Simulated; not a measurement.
# Ho2O4, a composed functional: a self-consistent calculation at fixed positions

Program: an electronic-structure code (development build), plane waves with its own PAW datasets. The cell is a known structure type with other elements put in, then strained and with its atoms displaced. It was generated, and needn't be a real material.

## Input

Lengths are in Å, energies in eV and positions fractional. Keys for the starting density, mixing and convergence are left out.

```yaml
crystal:
  lattice:
    - [-0.039871, 3.554305, 3.578737]
    - [3.546143, -0.003855, 3.542722]
    - [3.541087, 3.513234, 0.001201]
  atoms:
    - { symbol: Ho, position: [0.977912, 0.035499, 0.005107] }
    - { symbol: Ho, position: [0.195029, 0.286088, 0.273579] }
    - { symbol: O, position: [0.650776, 0.596145, 0.620315] }
    - { symbol: O, position: [0.104138, 0.644041, 0.563811] }
    - { symbol: O, position: [0.635331, 0.606393, 0.139528] }
    - { symbol: O, position: [0.64396, 0.122946, 0.616997] }
kpoints:
  mp_grid: { grid: [4, 5, 5], shift: [0.5, 0.0, 0.5] }
magnetization:
  spin_polarized: false
scf:
  occupations: { method: gaussian, width: 0.1656 }
  lower_state_search: standard
hamiltonian:
  pseudopotentials: { kind: paw }
  xc: { exchange: r2scan, correlation: pbe }
basis:
  ecutwfc: 500
```

## Result

- Free energy: -24918.8751 eV per cell, -4153.1459 eV per atom (its zero depends on the PAW datasets)
- Energy extrapolated to zero smearing: -24918.6392 eV per cell
- Valence electrons: 66
- k-points at the start of the run: 50
- Spin: not polarised

Electrons near each atom are the smooth valence density's integral over a sphere (radii in Å: Ho 1.40, O 0.95). The spheres may overlap, only waves up to 11 Å⁻¹ are summed, and the values aren't ionic charges.

| Atom | Electrons |
|---|---|
| Ho 1 | 18.76 |
| Ho 2 | 18.77 |
| O 3 | 5.36 |
| O 4 | 5.39 |
| O 5 | 5.36 |
| O 6 | 5.36 |

Long-wave Fourier components of the smooth valence density, as its integral over the cell times exp(-iG·r), in electrons:

| h k l | d, Å | Re | Im |
|---|---|---|---|
| 1 0 0 | 4.148 | 15.8 | -3.77 |
| 0 1 0 | 4.092 | 4.08 | -12.5 |
| 1 1 1 | 4.086 | 10.1 | 6.07 |
| 0 0 1 | 4.084 | 4.46 | -11.2 |
| 0 1 1 | 3.563 | 2.48 | 2.01 |
| 1 1 0 | 3.560 | 0.88 | -3.08 |
| 1 0 1 | 3.535 | -2.48 | -1.96 |
| 1 0 -1 | 2.531 | 22.2 | 7.31 |
| 1 -1 0 | 2.526 | 21.0 | 8.29 |
| 2 1 1 | 2.522 | 23.5 | 1.37 |
| 1 2 1 | 2.506 | 22.5 | -6.35 |
| 0 1 -1 | 2.495 | 22.8 | -5.08 |
| 1 1 2 | 2.494 | 22.1 | -1.01 |
| 1 -1 -1 | 2.162 | 7.70 | 16.3 |

This state isn't known to be the ground state.
